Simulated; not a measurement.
# Si2Cm2, PBE +U with spin-orbit coupling: a self-consistent calculation at fixed positions

Program: an electronic-structure code (development build), plane waves with its own PAW datasets. The cell is a known structure type with other elements put in, at an estimated volume. It was generated, and needn't be a real material.

## Input

Lengths are in Å, energies in eV and positions fractional. Keys for the starting density, mixing and convergence are left out.

```yaml
crystal:
  lattice:
    - [4.170865, 5.196054, 0.0]
    - [4.170865, -5.196054, 0.0]
    - [0.0, 0.0, -7.635209]
  atoms:
    - { symbol: Si, position: [0.41, 0.59, 0.75] }
    - { symbol: Si, position: [0.59, 0.41, 0.25] }
    - { symbol: Cm, position: [0.1418, 0.8582, 0.75], spin: 7, spin_axis: [0.0, 0.0, -1.0] }
    - { symbol: Cm, position: [0.8582, 0.1418, 0.25], spin: -7, spin_axis: [0.0, 0.0, -1.0] }
kpoints:
  mp_grid: { grid: [3, 3, 3], shift: [0.5, 0.5, 0.0] }
magnetization:
  noncollinear: true
  spin_orbit: true
scf:
  occupations: { method: fermi_dirac }
hamiltonian:
  pseudopotentials: { kind: paw_fr }
  xc: pbe
  hubbard:
    projectors: all-electron-ortho-atomic
    sites: [{ species: Cm, l: f, u_eff: 2.47 }]
basis:
  ecutwfc: 420
```

## Result

- Free energy: -33875.1771 eV per cell, -8468.7943 eV per atom (its zero depends on the PAW datasets)
- Energy extrapolated to zero smearing: -33875.0547 eV per cell
- Valence electrons: 44
- k-points at the start of the run: 12
- Spin: spinor wavefunctions
- Total spin moment of the cell: about (0.0, 0.0, 0.0) μB

Electrons near each atom are the smooth valence density's integral over a sphere (radii in Å: Si 1.40, Cm 1.40). The spheres may overlap, only waves up to 11 Å⁻¹ are summed, and the values aren't ionic charges. The spin moments are the program's own, under a smooth weight round each atom that overlaps its neighbours', so an atom can show some of a neighbour's spin and they needn't add up to the total.

| Atom | Electrons | Spin moment (x, y, z), μB |
|---|---|---|
| Si 1 | 2.77 | 0.00, 0.00, -0.41 |
| Si 2 | 2.77 | 0.00, 0.00, 0.41 |
| Cm 3 | 15.19 | 0.00, 0.00, -6.08 |
| Cm 4 | 15.19 | 0.00, 0.00, 6.08 |

Eigenvalues of the Hubbard occupation matrices (spin and orbital together):

- Cm 3 5f: 0.00 0.00 0.00 0.00 0.01 0.01 0.13 1.00 1.00 1.00 1.00 1.00 1.00 1.00
- Cm 4 5f: 0.00 0.00 0.00 0.00 0.01 0.01 0.13 1.00 1.00 1.00 1.00 1.00 1.00 1.00

Long-wave Fourier components of the smooth valence density, as its integral over the cell times exp(-iG·r), in electrons:

| h k l | d, Å | Re | Im |
|---|---|---|---|
| 0 1 0 | 6.505 | 13.6 | 0.00 |
| 1 0 0 | 6.505 | 13.6 | 0.00 |
| 1 -1 0 | 5.196 | -3.73 | 0.00 |
| 0 1 1 | 4.952 | -23.8 | 0.00 |
| 0 1 -1 | 4.952 | 23.8 | 0.00 |
| 1 0 1 | 4.952 | 23.8 | 0.00 |
| 1 0 -1 | 4.952 | -23.8 | 0.00 |
| 1 -1 1 | 4.296 | 20.5 | 0.00 |
| 1 -1 -1 | 4.296 | -20.5 | 0.00 |
| 1 1 0 | 4.171 | 29.0 | 0.00 |
| 0 0 2 | 3.818 | -27.0 | 0.00 |
| 0 1 2 | 3.292 | -10.9 | 0.00 |
| 0 1 -2 | 3.292 | -10.9 | 0.00 |
| 1 0 2 | 3.292 | -10.9 | 0.00 |

This state isn't known to be the ground state. An open f shell has many self-consistent states, and a run often ends in a higher one.
